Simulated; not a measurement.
# TlHg2, a composed functional: a self-consistent calculation at fixed positions

Program: an electronic-structure code (development build), plane waves with its own PAW datasets. The cell is a crystal's, with a point defect. It was generated, and needn't be a real material.

## Input

Lengths are in Å, energies in eV and positions fractional. Keys for the starting density, mixing and convergence are left out.

```yaml
crystal:
  lattice:
    - [7.324173, -0.025705, -0.02209]
    - [-0.012852, 3.629911, -0.018884]
    - [-0.011045, -0.018884, 3.67043]
  atoms:
    - { symbol: Tl, position: [0.736888, 0.486084, 0.479396] }
    - { symbol: Hg, position: [0.047471, 0.000355, 0.967245] }
    - { symbol: Hg, position: [0.499865, 0.00261, 0.045519] }
kpoints:
  mp_grid: { grid: [3, 5, 5], shift: [0.0, 0.0, 0.5] }
magnetization:
  spin_polarized: false
scf:
  occupations: { method: fermi_dirac }
  lower_state_search: "off"
hamiltonian:
  pseudopotentials: { kind: paw }
  xc: { exchange: { pbe: 0.24, slater: 0.76 }, correlation: pbesol }
basis:
  ecutwfc: 420
```

## Result

- Free energy: -38233.4533 eV per cell, -12744.4844 eV per atom (its zero depends on the PAW datasets)
- Energy extrapolated to zero smearing: -38233.4345 eV per cell
- Valence electrons: 53
- k-points at the start of the run: 38
- Spin: not polarised

Electrons near each atom are the smooth valence density's integral over a sphere (radii in Å: Tl 1.40, Hg 1.40). The spheres may overlap, only waves up to 11 Å⁻¹ are summed, and the values aren't ionic charges.

| Atom | Electrons |
|---|---|
| Tl 1 | 11.22 |
| Hg 2 | 18.43 |
| Hg 3 | 18.49 |

Long-wave Fourier components of the smooth valence density, as its integral over the cell times exp(-iG·r), in electrons:

| h k l | d, Å | Re | Im |
|---|---|---|---|
| 1 0 0 | 7.324 | -1.73 | 6.01 |
| 0 0 1 | 3.670 | 19.7 | -2.20 |
| 2 0 0 | 3.662 | 18.1 | -9.42 |
| 0 1 0 | 3.630 | 20.4 | -0.98 |
| 1 0 -1 | 3.289 | -1.46 | -17.8 |
| 1 0 1 | 3.273 | 2.08 | -4.78 |
| 1 -1 0 | 3.261 | -0.60 | -11.6 |
| 1 1 0 | 3.243 | 0.68 | -11.0 |
| 2 0 -1 | 2.600 | 23.9 | -4.56 |
| 0 1 -1 | 2.594 | 26.9 | 0.41 |
| 2 -1 0 | 2.587 | 25.6 | -5.46 |
| 2 0 1 | 2.584 | 25.9 | -5.53 |
| 2 1 0 | 2.569 | 25.2 | -4.84 |
| 0 1 1 | 2.567 | 26.4 | 0.19 |

This state isn't known to be the ground state.
